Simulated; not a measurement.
# Co4Tb2, PBEsol: a self-consistent calculation at fixed positions

Program: an electronic-structure code (development build), plane waves with its own PAW datasets. The cell matches entry 1525492 of the Crystallography Open Database, at 1.021 times its volume per atom.

## Input

Lengths are in Å, energies in eV and positions fractional. Keys for the starting density, mixing and convergence are left out.

```yaml
crystal:
  lattice:
    - [2.56274825, 1.47960698, 4.20243385]
    - [-2.56274825, 1.47960698, 4.20243385]
    - [0.0, -2.95920389, 4.20243385]
  atoms:
    - { symbol: Co, position: [0.5, 0.5, 0.0], spin: 3.0 }
    - { symbol: Co, position: [0.0, 0.5, 0.5], spin: 3.0 }
    - { symbol: Co, position: [0.5, 0.0, 0.5], spin: 3.0 }
    - { symbol: Co, position: [0.5, 0.5, 0.5], spin: 3.0 }
    - { symbol: Tb, position: [0.125, 0.125, 0.125], spin: 6.0 }
    - { symbol: Tb, position: [0.875, 0.875, 0.875], spin: 6.0 }
kpoints:
  mp_grid: { grid: [4, 4, 4], shift: [0.0, 0.0, 0.0] }
magnetization:
  spin_polarized: true
scf:
  occupations: { method: fermi_dirac }
hamiltonian:
  pseudopotentials: { kind: paw }
  xc: pbesol
basis:
  ecutwfc: 420
```

## Result

- Free energy: -40047.5613 eV per cell, -6674.5935 eV per atom (its zero depends on the PAW datasets)
- Energy extrapolated to zero smearing: -40047.2955 eV per cell
- Valence electrons: 106
- k-points at the start of the run: 13
- Spin: collinear
- Total spin moment of the cell: about 15.8 μB

Electrons near each atom are the smooth valence density's integral over a sphere (radii in Å: Co 1.39, Tb 1.40). The spheres may overlap, only waves up to 11 Å⁻¹ are summed, and the values aren't ionic charges. The spin moments are the program's own, from other spheres that don't overlap.

| Atom | Electrons | Spin moment, μB |
|---|---|---|
| Co 1 | 16.72 | 1.19 |
| Co 2 | 16.72 | 1.19 |
| Co 3 | 16.72 | 1.19 |
| Co 4 | 16.72 | 1.17 |
| Tb 5 | 16.96 | 5.76 |
| Tb 6 | 16.96 | 5.76 |

Long-wave Fourier components of the smooth valence density, as its integral over the cell times exp(-iG·r), in electrons:

| h k l | d, Å | Re | Im |
|---|---|---|---|
| 1 1 1 | 4.202 | 8.72 | 0.00 |
| 0 0 1 | 4.187 | -8.73 | 0.00 |
| 0 1 0 | 4.187 | -8.73 | 0.00 |
| 1 0 0 | 4.187 | -8.73 | 0.00 |
| 1 1 2 | 2.570 | -20.1 | 0.00 |
| 1 2 1 | 2.570 | -20.1 | 0.00 |
| 2 1 1 | 2.570 | -20.1 | 0.00 |
| 0 1 -1 | 2.563 | 20.0 | 0.00 |
| 1 0 -1 | 2.563 | 20.0 | 0.00 |
| 1 -1 0 | 2.563 | 20.0 | 0.00 |
| 1 2 2 | 2.192 | -32.6 | 0.00 |
| 2 1 2 | 2.192 | -32.6 | 0.00 |
| 2 2 1 | 2.192 | -32.6 | 0.00 |
| 0 2 1 | 2.188 | -32.5 | 0.00 |

This state isn't known to be the ground state. An open f shell has many self-consistent states, and a run often ends in a higher one.
